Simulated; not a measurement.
# La4F4O4, PBE: a self-consistent calculation at fixed positions

Program: an electronic-structure code (development build), plane waves with its own PAW datasets. The cell is a known structure type with other elements put in, then strained and with its atoms displaced. It was generated, and needn't be a real material.

## Input

Lengths are in Å, energies in eV and positions fractional. Keys for the starting density, mixing and convergence are left out.

```yaml
crystal:
  lattice:
    - [5.489965, 0.014649, -0.106875]
    - [0.014593, 5.688, -0.024324]
    - [-1.046498, -0.026954, 5.826985]
  atoms:
    - { symbol: La, position: [0.310365, 0.020823, 0.215453] }
    - { symbol: La, position: [0.695686, 0.527368, 0.286477] }
    - { symbol: La, position: [0.691816, 0.978874, 0.787927] }
    - { symbol: La, position: [0.301268, 0.482043, 0.701909] }
    - { symbol: F, position: [0.445649, 0.746278, 0.481221] }
    - { symbol: F, position: [0.545463, 0.253822, 0.015969] }
    - { symbol: F, position: [0.538694, 0.243122, 0.513541] }
    - { symbol: F, position: [0.458813, 0.752203, 0.979844] }
    - { symbol: O, position: [0.056073, 0.321842, 0.352694] }
    - { symbol: O, position: [0.938893, 0.81972, 0.160483] }
    - { symbol: O, position: [0.940873, 0.677391, 0.647374] }
    - { symbol: O, position: [0.056383, 0.180383, 0.843007] }
kpoints:
  mp_grid: { grid: [4, 3, 3], shift: [0.0, 0.5, 0.0] }
magnetization:
  spin_polarized: false
scf:
  occupations: { method: fermi_dirac }
  lower_state_search: "off"
hamiltonian:
  pseudopotentials: { kind: paw }
  xc: pbe
basis:
  ecutwfc: 420
```

## Result

- Free energy: -30519.9118 eV per cell, -2543.3260 eV per atom (its zero depends on the PAW datasets)
- Energy extrapolated to zero smearing: -30519.9118 eV per cell
- Valence electrons: 96
- k-points at the start of the run: 19
- Spin: not polarised

Electrons near each atom are the smooth valence density's integral over a sphere (radii in Å: La 1.40, F 0.96, O 0.95). The spheres may overlap, only waves up to 11 Å⁻¹ are summed, and the values aren't ionic charges.

| Atom | Electrons |
|---|---|
| La 1 | 8.43 |
| La 2 | 8.47 |
| La 3 | 8.45 |
| La 4 | 8.49 |
| F 5 | 6.85 |
| F 6 | 6.83 |
| F 7 | 6.84 |
| F 8 | 6.84 |
| O 9 | 5.64 |
| O 10 | 5.63 |
| O 11 | 5.65 |
| O 12 | 5.62 |

Long-wave Fourier components of the smooth valence density, as its integral over the cell times exp(-iG·r), in electrons:

| h k l | d, Å | Re | Im |
|---|---|---|---|
| 0 0 1 | 5.805 | -1.27 | -0.29 |
| 0 1 0 | 5.688 | -0.09 | 0.45 |
| 1 0 0 | 5.385 | -13.9 | -0.19 |
| 1 0 -1 | 4.401 | -0.95 | 1.09 |
| 0 1 -1 | 4.080 | 10.6 | -0.15 |
| 0 1 1 | 4.046 | 11.4 | -0.04 |
| 1 1 0 | 3.917 | -3.76 | 0.08 |
| 1 -1 0 | 3.903 | 2.45 | 0.28 |
| 1 0 1 | 3.611 | -0.32 | 1.34 |
| 1 1 -1 | 3.496 | 18.4 | -0.80 |
| 1 -1 -1 | 3.465 | 19.3 | 0.25 |
| 1 -1 1 | 3.052 | -10.3 | -0.36 |
| 1 1 1 | 3.045 | -9.31 | -0.48 |
| 0 0 2 | 2.903 | 1.18 | 0.36 |

This state isn't known to be the ground state.
